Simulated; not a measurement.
# ErSe, a composed functional: a self-consistent calculation at fixed positions

Program: an electronic-structure code (development build), plane waves with its own PAW datasets. The cell is a known structure type with other elements put in, then strained and with its atoms displaced. It was generated, and needn't be a real material.

## Input

Lengths are in Å, energies in eV and positions fractional. Keys for the starting density, mixing and convergence are left out.

```yaml
crystal:
  lattice:
    - [-0.123605, 2.91482, 2.689003]
    - [2.783944, -0.045054, 2.610452]
    - [2.836268, 2.888594, -0.097378]
  atoms:
    - { symbol: Er, position: [0.975643, 0.029206, 0.983146] }
    - { symbol: Se, position: [0.487604, 0.492381, 0.52913] }
kpoints:
  mp_grid: { grid: [5, 6, 5], shift: [0.5, 0.0, 0.0] }
magnetization:
  spin_polarized: false
scf:
  occupations: { method: cold, width: 0.2271 }
  lower_state_search: "off"
hamiltonian:
  pseudopotentials: { kind: paw }
  xc: { exchange: { rpbe: 0.66, b88: 0.34 }, correlation: vwn5 }
basis:
  ecutwfc: 420
```

## Result

- Free energy: -17703.2577 eV per cell, -8851.6288 eV per atom (its zero depends on the PAW datasets)
- Energy extrapolated to zero smearing: -17703.2844 eV per cell
- Valence electrons: 38
- k-points at the start of the run: 76
- Spin: not polarised

Electrons near each atom are the smooth valence density's integral over a sphere (radii in Å: Er 1.40, Se 1.40). The spheres may overlap, only waves up to 11 Å⁻¹ are summed, and the values aren't ionic charges.

| Atom | Electrons |
|---|---|
| Er 1 | 20.18 |
| Se 2 | 15.37 |

Long-wave Fourier components of the smooth valence density, as its integral over the cell times exp(-iG·r), in electrons:

| h k l | d, Å | Re | Im |
|---|---|---|---|
| 1 0 0 | 3.352 | 3.70 | 1.47 |
| 0 0 1 | 3.315 | 3.95 | 3.79 |
| 0 1 0 | 3.224 | 3.54 | -3.36 |
| 1 1 1 | 3.159 | 3.73 | 1.80 |
| 1 0 1 | 2.924 | 24.7 | 2.55 |
| 0 1 1 | 2.867 | 24.8 | -2.54 |
| 1 1 0 | 2.694 | 23.7 | 0.87 |
| 1 -1 0 | 2.073 | 18.2 | 3.79 |
| 1 0 -1 | 2.029 | 18.1 | 2.53 |
| 1 1 2 | 2.022 | 17.9 | 0.01 |
| 0 1 -1 | 1.989 | 17.3 | -1.16 |
| 2 1 1 | 1.974 | 17.5 | 2.47 |
| 1 2 1 | 1.904 | 17.0 | -1.11 |
| 2 0 1 | 1.765 | 1.32 | 3.71 |

A later search on this cell and these settings reached a state 9.4 meV per atom lower, so the state above isn't the ground state.
